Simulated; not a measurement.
# Cd2In4S8, PBE: a self-consistent calculation at fixed positions

Program: an electronic-structure code (development build), plane waves with its own PAW datasets. The cell is strained, with displaced atoms. It was generated, and needn't be a real material.

## Input

Lengths are in Å, energies in eV and positions fractional. Keys for the starting density, mixing and convergence are left out.

```yaml
crystal:
  lattice:
    - [-0.026906, 5.41572, 5.365557]
    - [5.338363, -0.000909, 5.33956]
    - [5.347224, 5.398584, -0.00977]
  atoms:
    - { symbol: Cd, position: [0.981869, 0.97364, 0.023971] }
    - { symbol: Cd, position: [0.272877, 0.23646, 0.234988] }
    - { symbol: In, position: [0.587627, 0.61027, 0.678012] }
    - { symbol: In, position: [0.178647, 0.583716, 0.634564] }
    - { symbol: In, position: [0.644653, 0.56491, 0.159088] }
    - { symbol: In, position: [0.634142, 0.13294, 0.636026] }
    - { symbol: S, position: [0.411864, 0.35685, 0.381147] }
    - { symbol: S, position: [0.378181, 0.823586, 0.901881] }
    - { symbol: S, position: [0.363955, 0.370359, 0.853338] }
    - { symbol: S, position: [0.892083, 0.441655, 0.858482] }
    - { symbol: S, position: [0.824924, 0.382755, 0.379049] }
    - { symbol: S, position: [0.878035, 0.89757, 0.836331] }
    - { symbol: S, position: [0.387331, 0.84564, 0.432373] }
    - { symbol: S, position: [0.862046, 0.871032, 0.409156] }
kpoints:
  mp_grid: { grid: [3, 3, 3], shift: [0.0, 0.0, 0.0] }
magnetization:
  spin_polarized: false
scf:
  occupations: { method: fermi_dirac, width: 0.0758 }
  lower_state_search: "off"
hamiltonian:
  pseudopotentials: { kind: paw }
  xc: pbe
basis:
  ecutwfc: 420
```

## Result

- Free energy: -46120.1595 eV per cell, -3294.2971 eV per atom (its zero depends on the PAW datasets)
- Energy extrapolated to zero smearing: -46120.1591 eV per cell
- Valence electrons: 140
- k-points at the start of the run: 14
- Spin: not polarised

Electrons near each atom are the smooth valence density's integral over a sphere (radii in Å: Cd 1.40, In 1.40, S 1.32). The spheres may overlap, only waves up to 11 Å⁻¹ are summed, and the values aren't ionic charges.

| Atom | Electrons |
|---|---|
| Cd 1 | 18.88 |
| Cd 2 | 18.76 |
| In 3 | 11.56 |
| In 4 | 11.74 |
| In 5 | 11.77 |
| In 6 | 11.62 |
| S 7 | 5.49 |
| S 8 | 5.41 |
| S 9 | 5.70 |
| S 10 | 5.47 |
| S 11 | 5.60 |
| S 12 | 5.45 |
| S 13 | 5.43 |
| S 14 | 5.34 |

Long-wave Fourier components of the smooth valence density, as the integral over the cell of the density times exp(-iG·r), in electrons:

| h k l | d, Å | Re | Im |
|---|---|---|---|
| 1 0 0 | 6.232 | -5.42 | -0.95 |
| 0 0 1 | 6.206 | 2.61 | 0.22 |
| 0 1 0 | 6.192 | -3.85 | -3.28 |
| 1 1 1 | 6.190 | -3.41 | 3.81 |
| 1 0 1 | 5.408 | 8.29 | -1.37 |
| 1 1 0 | 5.357 | 8.55 | 7.44 |
| 0 1 1 | 5.356 | -4.16 | -2.11 |
| 1 -1 0 | 3.812 | 31.1 | -2.79 |
| 2 1 1 | 3.812 | 31.0 | -2.02 |
| 1 0 -1 | 3.800 | 28.5 | 2.95 |
| 0 1 -1 | 3.800 | 30.5 | 6.20 |
| 1 1 2 | 3.799 | 30.3 | -0.98 |
| 1 2 1 | 3.775 | 29.7 | 18.5 |
| 2 0 1 | 3.263 | 26.6 | 23.3 |

This state isn't known to be the ground state.
